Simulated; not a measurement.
# RbF3V, PBE with spin-orbit coupling: a self-consistent calculation at fixed positions

Program: an electronic-structure code (development build), plane waves with its own PAW datasets. The cell is strained, with displaced atoms. It was generated, and needn't be a real material.

## Input

Lengths are in Å, energies in eV and positions fractional. Keys for the starting density, mixing and convergence are left out.

```yaml
crystal:
  lattice:
    - [4.051884, 0.001152, -0.053849]
    - [0.001152, 4.177206, -0.031083]
    - [-0.053849, -0.031083, 4.095433]
  atoms:
    - { symbol: Rb, position: [0.009942, 0.996684, 0.970257] }
    - { symbol: F, position: [0.533254, 0.48135, 0.033308] }
    - { symbol: F, position: [0.015481, 0.504232, 0.564858] }
    - { symbol: F, position: [0.501382, 0.018724, 0.519781] }
    - { symbol: V, position: [0.484413, 0.473044, 0.499883], spin: 2, spin_axis: [0.30835, -0.20758, 0.92835] }
kpoints:
  mp_grid: { grid: [5, 4, 5], shift: [0.0, 0.5, 0.5] }
magnetization:
  noncollinear: true
  spin_orbit: true
scf:
  occupations: { method: fermi_dirac, width: 0.0134 }
hamiltonian:
  pseudopotentials: { kind: paw_fr }
  xc: pbe
basis:
  ecutwfc: 420
```

## Result

- Free energy: -8609.5497 eV per cell, -1721.9099 eV per atom (its zero depends on the PAW datasets)
- Energy extrapolated to zero smearing: -8609.5497 eV per cell
- Valence electrons: 43
- k-points at the start of the run: 100
- Spin: spinor wavefunctions
- Total spin moment of the cell: about (0.9, -0.6, 2.8) μB

Electrons near each atom are the smooth valence density's integral over a sphere (radii in Å: Rb 1.40, F 0.96, V 1.40). The spheres may overlap, only waves up to 11 Å⁻¹ are summed, and the values aren't ionic charges. The spin moments are the program's own, under a smooth weight round each atom that overlaps its neighbours', so an atom can show some of a neighbour's spin and they needn't add up to the total.

| Atom | Electrons | Spin moment (x, y, z), μB |
|---|---|---|
| Rb 1 | 7.53 | 0.00, 0.00, 0.01 |
| F 2 | 6.76 | 0.08, -0.05, 0.24 |
| F 3 | 6.77 | 0.08, -0.06, 0.24 |
| F 4 | 6.76 | 0.08, -0.05, 0.23 |
| V 5 | 12.68 | 0.74, -0.49, 2.21 |

Long-wave Fourier components of the smooth valence density, as its integral over the cell times exp(-iG·r), in electrons:

| h k l | d, Å | Re | Im |
|---|---|---|---|
| 0 1 0 | 4.177 | -10.3 | -2.88 |
| 0 0 1 | 4.094 | -10.1 | 3.00 |
| 1 0 0 | 4.051 | -10.3 | -0.59 |
| 0 1 -1 | 2.946 | 6.66 | 0.97 |
| 1 0 -1 | 2.918 | 6.94 | -1.22 |
| 1 1 0 | 2.908 | 6.57 | 2.89 |
| 1 -1 0 | 2.908 | 6.56 | -2.87 |
| 0 1 1 | 2.902 | 6.28 | 1.76 |
| 1 0 1 | 2.842 | 7.63 | 5.36 |
| 1 1 -1 | 2.405 | 10.1 | -0.67 |
| 1 -1 -1 | 2.380 | 9.47 | 1.88 |
| 1 -1 1 | 2.361 | 8.72 | -3.87 |
| 1 1 1 | 2.339 | 9.05 | -6.38 |
| 0 2 0 | 2.088 | 20.2 | 1.88 |

This state isn't known to be the ground state.
